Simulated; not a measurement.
# Sn3Au3Sb2, r2SCAN: a self-consistent calculation at fixed positions

Program: an electronic-structure code (development build), plane waves with its own PAW datasets. The cell is a known structure type with other elements put in, at an estimated volume. It was generated, and needn't be a real material.

## Input

Lengths are in Å, energies in eV and positions fractional. Keys for the starting density, mixing and convergence are left out.

```yaml
crystal:
  lattice:
    - [5.926374, 0.0, 0.0]
    - [-2.963187, 5.132395, 0.0]
    - [-2.963187, 1.710798, 6.85896]
  atoms:
    - { symbol: Sn, position: [0.5, 0.5, 0.5] }
    - { symbol: Au, position: [0.5, 0.0, 0.0] }
    - { symbol: Au, position: [0.0, 0.5, 0.0] }
    - { symbol: Au, position: [0.5, 0.5, 0.0] }
    - { symbol: Sb, position: [0.2423, 0.7577, 0.7269] }
    - { symbol: Sb, position: [0.7577, 0.2423, 0.2731] }
    - { symbol: Sn, position: [0.0807, 0.9193, 0.2421] }
    - { symbol: Sn, position: [0.9193, 0.0807, 0.7579] }
kpoints:
  mp_grid: { grid: [4, 4, 3], shift: [0.0, 0.0, 0.5] }
magnetization:
  spin_polarized: false
scf:
  occupations: { method: gaussian, width: 0.0882 }
  lower_state_search: "off"
hamiltonian:
  pseudopotentials: { kind: paw }
  xc: r2scan
basis:
  ecutwfc: 500
```

## Result

- Free energy: -70601.6544 eV per cell, -8825.2068 eV per atom (its zero depends on the PAW datasets)
- Energy extrapolated to zero smearing: -70601.6477 eV per cell
- Valence electrons: 129
- k-points at the start of the run: 17
- Spin: not polarised

Electrons near each atom are the smooth valence density's integral over a sphere (radii in Å: Sn 1.40, Au 1.40, Sb 1.40). The spheres may overlap, only waves up to 11 Å⁻¹ are summed, and the values aren't ionic charges.

| Atom | Electrons |
|---|---|
| Sn 1 | 11.93 |
| Au 2 | 18.01 |
| Au 3 | 18.01 |
| Au 4 | 18.01 |
| Sb 5 | 13.33 |
| Sb 6 | 13.33 |
| Sn 7 | 12.01 |
| Sn 8 | 12.01 |

Long-wave Fourier components of the smooth valence density, as its integral over the cell times exp(-iG·r), in electrons:

| h k l | d, Å | Re | Im |
|---|---|---|---|
| 0 0 1 | 6.859 | 36.6 | 0.00 |
| 0 1 0 | 4.980 | -6.28 | 0.00 |
| 1 0 0 | 4.980 | -6.28 | 0.00 |
| 1 -1 -1 | 4.980 | -6.27 | 0.00 |
| 0 1 1 | 4.593 | -16.4 | 0.00 |
| 1 -1 0 | 4.593 | -16.4 | 0.00 |
| 1 0 -1 | 4.593 | -16.4 | 0.00 |
| 0 1 -1 | 3.633 | 7.55 | 0.00 |
| 1 0 1 | 3.633 | 7.55 | 0.00 |
| 1 -1 -2 | 3.633 | 7.52 | 0.00 |
| 0 0 2 | 3.429 | 11.4 | 0.00 |
| 0 1 2 | 3.211 | -30.3 | 0.00 |
| 1 -1 1 | 3.211 | -30.4 | 0.00 |
| 1 0 -2 | 3.211 | -30.3 | 0.00 |

This state isn't known to be the ground state.
